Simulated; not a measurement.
# Ce2As2Zn2O2, PBE: a self-consistent calculation at fixed positions

Program: an electronic-structure code (development build), plane waves with its own PAW datasets. The cell is a known structure type with other elements put in, then strained and with its atoms displaced. It was generated, and needn't be a real material.

## Input

Lengths are in Å, energies in eV and positions fractional. Keys for the starting density, mixing and convergence are left out.

```yaml
crystal:
  lattice:
    - [3.903082, 0.07281, -0.113228]
    - [0.07281, 4.004016, 0.074113]
    - [-0.247805, 0.162199, 8.994124]
  atoms:
    - { symbol: Ce, position: [0.257145, 0.235498, 0.115911] }
    - { symbol: Ce, position: [0.749776, 0.770807, 0.882847] }
    - { symbol: As, position: [0.246952, 0.242933, 0.700628] }
    - { symbol: As, position: [0.743168, 0.74955, 0.307095] }
    - { symbol: Zn, position: [0.748805, 0.240202, 0.501757] }
    - { symbol: Zn, position: [0.254389, 0.741879, 0.502942] }
    - { symbol: O, position: [0.749758, 0.239185, 0.998087] }
    - { symbol: O, position: [0.246222, 0.756112, 0.996126] }
kpoints:
  mp_grid: { grid: [5, 5, 2], shift: [0.0, 0.0, 0.5] }
magnetization:
  spin_polarized: false
scf:
  occupations: { method: fermi_dirac }
  lower_state_search: "off"
hamiltonian:
  pseudopotentials: { kind: paw }
  xc: pbe
basis:
  ecutwfc: 420
```

## Result

- Free energy: -30644.5767 eV per cell, -3830.5721 eV per atom (its zero depends on the PAW datasets)
- Energy extrapolated to zero smearing: -30644.3658 eV per cell
- Valence electrons: 90
- k-points at the start of the run: 25
- Spin: not polarised

Electrons near each atom are the smooth valence density's integral over a sphere (radii in Å: Ce 1.40, As 1.40, Zn 1.40, O 0.95). The spheres may overlap, only waves up to 11 Å⁻¹ are summed, and the values aren't ionic charges.

| Atom | Electrons |
|---|---|
| Ce 1 | 9.58 |
| Ce 2 | 9.64 |
| As 3 | 14.14 |
| As 4 | 14.14 |
| Zn 5 | 11.22 |
| Zn 6 | 11.22 |
| O 7 | 5.81 |
| O 8 | 5.82 |

Long-wave Fourier components of the smooth valence density, as its integral over the cell times exp(-iG·r), in electrons:

| h k l | d, Å | Re | Im |
|---|---|---|---|
| 0 0 1 | 8.978 | -4.79 | 0.84 |
| 0 0 2 | 4.489 | 12.8 | 0.76 |
| 0 1 0 | 4.000 | 2.67 | 0.00 |
| 1 0 0 | 3.896 | -0.82 | 0.01 |
| 0 1 1 | 3.707 | 14.5 | 0.12 |
| 1 0 -1 | 3.652 | -13.0 | -1.38 |
| 0 1 -1 | 3.603 | -11.9 | -1.24 |
| 1 0 1 | 3.502 | 13.7 | 0.29 |
| 0 1 2 | 3.045 | -21.7 | 0.46 |
| 1 0 -2 | 3.030 | 21.9 | 0.73 |
| 0 0 3 | 2.993 | 3.76 | -0.07 |
| 0 1 -2 | 2.931 | 21.4 | 0.60 |
| 1 0 2 | 2.862 | -20.6 | 0.35 |
| 1 1 0 | 2.846 | -2.72 | 0.28 |

This state isn't known to be the ground state.
